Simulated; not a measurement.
# CSiNH5, PBE: a self-consistent calculation at fixed positions

Program: an electronic-structure code (development build), plane waves with its own PAW datasets. The system is an isolated atom, molecule or cluster in a periodic box.

## Input

Lengths are in Å, energies in eV and positions fractional. Keys for the starting density, mixing and convergence are left out.

```yaml
crystal:
  lattice:
    - [9.896662, 0.0, 0.0]
    - [0.0, 11.705896, 0.0]
    - [0.0, 0.0, 12.74049]
  atoms:
    - { symbol: C, position: [0.531335829, 0.44962967, 0.611973742] }
    - { symbol: Si, position: [0.501420898, 0.522486386, 0.497699362] }
    - { symbol: "N", position: [0.521156098, 0.476926528, 0.368702221] }
    - { symbol: H, position: [0.546500301, 0.358205943, 0.588513571] }
    - { symbol: H, position: [0.506675846, 0.475778312, 0.670882241] }
    - { symbol: H, position: [0.47722805, 0.641794057, 0.510183644] }
    - { symbol: H, position: [0.423690491, 0.478910123, 0.329117759] }
    - { symbol: H, position: [0.576309509, 0.528789534, 0.332556401] }
kpoints:
  mp_grid: { grid: [1, 1, 1], shift: [0.0, 0.0, 0.0] }
magnetization:
  spin_polarized: false
scf:
  occupations: { method: fermi_dirac, width: 0.092 }
  lower_state_search: "off"
hamiltonian:
  pseudopotentials: { kind: paw }
  xc: pbe
total_charge: -1
basis:
  ecutwfc: 420
```

## Result

- Free energy: -1348.8559 eV per cell, -168.6070 eV per atom (its zero depends on the PAW datasets)
- Energy extrapolated to zero smearing: -1348.7790 eV per cell
- Valence electrons: 19
- k-points at the start of the run: 1
- Spin: not polarised

Electrons near each atom are the smooth valence density's integral over a sphere (radii in Å: C 1.06, Si 1.40, N 1.02, H 0.66). The spheres may overlap, only waves up to 11 Å⁻¹ are summed, and the values aren't ionic charges.

| Atom | Electrons |
|---|---|
| C 1 | 4.52 |
| Si 2 | 4.53 |
| N 3 | 5.40 |
| H 4 | 0.82 |
| H 5 | 1.24 |
| H 6 | 0.76 |
| H 7 | 0.83 |
| H 8 | 1.12 |

Long-wave Fourier components of the smooth valence density, as its integral over the cell times exp(-iG·r), in electrons:

| h k l | d, Å | Re | Im |
|---|---|---|---|
| 0 0 1 | 12.741 | -13.3 | -1.46 |
| 0 1 0 | 11.706 | -16.4 | -1.56 |
| 1 0 0 | 9.897 | -16.7 | 1.63 |
| 0 1 1 | 8.620 | 12.6 | 2.42 |
| 0 1 -1 | 8.620 | 11.1 | -0.66 |
| 1 0 1 | 7.816 | 12.0 | 0.00 |
| 1 0 -1 | 7.816 | 12.4 | -2.30 |
| 1 1 0 | 7.558 | 15.5 | -0.02 |
| 1 -1 0 | 7.558 | 14.4 | -3.01 |
| 1 1 1 | 6.500 | -11.9 | -0.85 |
| 1 1 -1 | 6.500 | -10.8 | 1.37 |
| 1 -1 1 | 6.500 | -9.64 | 0.24 |
| 1 -1 -1 | 6.500 | -11.2 | 3.48 |
| 0 0 2 | 6.370 | 3.12 | 0.76 |

This state isn't known to be the ground state.
